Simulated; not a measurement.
# In4Bi2, r2SCAN0: a self-consistent calculation at fixed positions

Program: an electronic-structure code (development build), plane waves with its own PAW datasets. The cell is strained, with displaced atoms. It was generated, and needn't be a real material.

## Input

Lengths are in Å, energies in eV and positions fractional. Keys for the starting density, mixing and convergence are left out.

```yaml
crystal:
  lattice:
    - [5.60009, 0.048185, -0.017539]
    - [-2.758316, 4.679247, 0.022803]
    - [-0.020947, 0.019354, 6.712989]
  atoms:
    - { symbol: In, position: [0.005601, 0.003934, 0.975662] }
    - { symbol: In, position: [0.962805, 0.953926, 0.541378] }
    - { symbol: In, position: [0.407624, 0.648769, 0.821052] }
    - { symbol: In, position: [0.649196, 0.306041, 0.251732] }
    - { symbol: Bi, position: [0.364938, 0.757747, 0.256383] }
    - { symbol: Bi, position: [0.68373, 0.348998, 0.755882] }
kpoints:
  mp_grid: { grid: [2, 2, 2], shift: [0, 0, 0] }
magnetization:
  spin_polarized: false
scf:
  occupations: { method: fermi_dirac }
hamiltonian:
  pseudopotentials: { kind: paw }
  xc: r2scan0
basis:
  ecutwfc: 500
```

## Result

The hybrid ran on the mesh above. Its free energy and density were then corrected to a 4×4×3 mesh, by adding the change that an r2SCAN run showed between the two meshes.

- Free energy: -47262.4031 eV per cell, -7877.0672 eV per atom (its zero depends on the PAW datasets)
- Valence electrons: 82
- k-points at the start of the run: 8
- Spin: not polarised

Electrons near each atom are the smooth valence density's integral over a sphere (radii in Å: In 1.40, Bi 1.40). The spheres may overlap, only waves up to 11 Å⁻¹ are summed, and the values aren't ionic charges.

| Atom | Electrons |
|---|---|
| In 1 | 11.36 |
| In 2 | 11.33 |
| In 3 | 11.44 |
| In 4 | 11.42 |
| Bi 5 | 12.91 |
| Bi 6 | 12.87 |

Long-wave Fourier components of the smooth valence density, as its integral over the cell times exp(-iG·r), in electrons:

| h k l | d, Å | Re | Im |
|---|---|---|---|
| 0 0 1 | 6.713 | 5.01 | 3.58 |
| 1 0 0 | 4.849 | -6.62 | 6.49 |
| 1 -1 0 | 4.775 | 0.59 | -1.67 |
| 0 1 0 | 4.703 | 4.22 | 3.40 |
| 1 0 -1 | 3.935 | 2.59 | -8.74 |
| 1 0 1 | 3.926 | -7.98 | 0.80 |
| 1 -1 -1 | 3.906 | 1.48 | -8.14 |
| 1 -1 1 | 3.876 | -0.28 | 15.7 |
| 0 1 1 | 3.862 | 0.32 | -4.57 |
| 0 1 -1 | 3.841 | -4.19 | 4.21 |
| 0 0 2 | 3.356 | -16.0 | 6.36 |
| 2 -1 0 | 2.800 | 39.2 | -4.42 |
| 1 0 -2 | 2.763 | 24.3 | 3.25 |
| 1 -1 -2 | 2.757 | 30.8 | 4.56 |

This state isn't known to be the ground state.
